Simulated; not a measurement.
# Au2Pt2Te4, r2SCAN: a self-consistent calculation at fixed positions

Program: an electronic-structure code (development build), plane waves with its own PAW datasets. The cell is a known structure type with other elements put in, then strained and with its atoms displaced. It was generated, and needn't be a real material.

## Input

Lengths are in Å, energies in eV and positions fractional. Keys for the starting density, mixing and convergence are left out.

```yaml
crystal:
  lattice:
    - [5.028543, -0.098234, 0.031983]
    - [-0.084718, 4.324569, -0.043987]
    - [0.051513, -0.074127, 7.079723]
  atoms:
    - { symbol: Au, position: [0.975652, 0.992318, 0.988798] }
    - { symbol: Au, position: [0.980636, 0.028732, 0.474224] }
    - { symbol: Pt, position: [0.50054, 0.519905, 0.002352] }
    - { symbol: Pt, position: [0.539236, 0.451219, 0.50026] }
    - { symbol: Te, position: [0.634459, 0.021253, 0.25287] }
    - { symbol: Te, position: [0.354643, 0.958202, 0.746798] }
    - { symbol: Te, position: [0.147048, 0.502769, 0.245804] }
    - { symbol: Te, position: [0.889282, 0.516363, 0.732566] }
kpoints:
  mp_grid: { grid: [4, 4, 3], shift: [0.5, 0.5, 0.5] }
magnetization:
  spin_polarized: false
scf:
  occupations: { method: fermi_dirac }
  lower_state_search: "off"
hamiltonian:
  pseudopotentials: { kind: paw }
  xc: r2scan
basis:
  ecutwfc: 500
```

## Result

- Free energy: -79375.1188 eV per cell, -9921.8899 eV per atom (its zero depends on the PAW datasets)
- Energy extrapolated to zero smearing: -79375.0569 eV per cell
- Valence electrons: 138
- k-points at the start of the run: 24
- Spin: not polarised

Electrons near each atom are the smooth valence density's integral over a sphere (radii in Å: Au 1.40, Pt 1.40, Te 1.40). The spheres may overlap, only waves up to 11 Å⁻¹ are summed, and the values aren't ionic charges.

| Atom | Electrons |
|---|---|
| Au 1 | 18.14 |
| Au 2 | 18.23 |
| Pt 3 | 17.19 |
| Pt 4 | 17.28 |
| Te 5 | 14.49 |
| Te 6 | 14.25 |
| Te 7 | 14.32 |
| Te 8 | 14.37 |

Long-wave Fourier components of the smooth valence density, as its integral over the cell times exp(-iG·r), in electrons:

| h k l | d, Å | Re | Im |
|---|---|---|---|
| 0 0 1 | 7.078 | -1.52 | -1.86 |
| 1 0 0 | 5.025 | 3.13 | 5.41 |
| 0 1 0 | 4.321 | 1.74 | -1.46 |
| 1 0 1 | 4.123 | 0.53 | -2.52 |
| 1 0 -1 | 4.073 | -2.16 | -5.19 |
| 0 1 -1 | 3.722 | 5.97 | 9.62 |
| 0 1 1 | 3.656 | -5.20 | 7.12 |
| 0 0 2 | 3.539 | 8.51 | 2.78 |
| 1 -1 0 | 3.341 | 17.7 | 1.52 |
| 1 1 0 | 3.215 | 24.2 | 2.52 |
| 1 -1 1 | 3.050 | 29.7 | 3.65 |
| 1 -1 -1 | 2.994 | -23.2 | 8.01 |
| 1 1 -1 | 2.935 | -27.6 | 3.53 |
| 1 1 1 | 2.920 | 28.8 | -0.03 |

This state isn't known to be the ground state.
